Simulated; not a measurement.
# PB, r2SCAN50: a self-consistent calculation at fixed positions

Program: an electronic-structure code (development build), plane waves with its own PAW datasets. The cell is a known structure type with other elements put in, at an estimated volume. It was generated, and needn't be a real material.

## Input

Lengths are in Å, energies in eV and positions fractional. Keys for the starting density, mixing and convergence are left out.

```yaml
crystal:
  lattice:
    - [0.0, 2.332712, 2.332712]
    - [2.332712, 0.0, 2.332712]
    - [2.332712, 2.332712, 0.0]
  atoms:
    - { symbol: P, position: [0.5, 0.5, 0.5] }
    - { symbol: B, position: [0.0, 0.0, 0.0] }
kpoints:
  mp_grid: { grid: [4, 4, 4], shift: [0, 0, 0] }
magnetization:
  spin_polarized: false
scf:
  occupations: { method: fermi_dirac, width: 0.0865 }
hamiltonian:
  pseudopotentials: { kind: paw }
  xc: r2scan50
basis:
  ecutwfc: 500
```

## Result

The hybrid ran on the mesh above. Its free energy and density were then corrected to a 7×7×7 mesh, by adding the change that an r2SCAN run showed between the two meshes.

- Free energy: -912.5200 eV per cell, -456.2600 eV per atom (its zero depends on the PAW datasets)
- Valence electrons: 8
- k-points at the start of the run: 8
- Spin: not polarised

Electrons near each atom are the smooth valence density's integral over a sphere (radii in Å: P 1.39, B 1.15). The spheres may overlap, only waves up to 11 Å⁻¹ are summed, and the values aren't ionic charges.

| Atom | Electrons |
|---|---|
| P 1 | 4.43 |
| B 2 | 2.45 |

Long-wave Fourier components of the smooth valence density, as its integral over the cell times exp(-iG·r), in electrons:

| h k l | d, Å | Re | Im |
|---|---|---|---|
| 0 0 1 | 2.694 | -0.25 | 0.00 |
| 0 1 0 | 2.694 | -0.25 | 0.00 |
| 1 0 0 | 2.694 | -0.25 | 0.00 |
| 1 1 1 | 2.694 | -0.25 | 0.00 |
| 0 1 1 | 2.333 | 1.40 | 0.00 |
| 1 0 1 | 2.333 | 1.40 | 0.00 |
| 1 1 0 | 2.333 | 1.40 | 0.00 |
| 0 1 -1 | 1.649 | -0.02 | 0.00 |
| 1 0 -1 | 1.649 | -0.02 | 0.00 |
| 1 1 2 | 1.649 | -0.02 | 0.00 |
| 1 2 1 | 1.649 | -0.02 | 0.00 |
| 1 -1 0 | 1.649 | -0.02 | 0.00 |
| 2 1 1 | 1.649 | -0.02 | 0.00 |
| 1 1 -1 | 1.407 | 0.17 | 0.00 |

A later search on this cell and these settings reached a state 39 meV per atom lower, so the state above isn't the ground state.
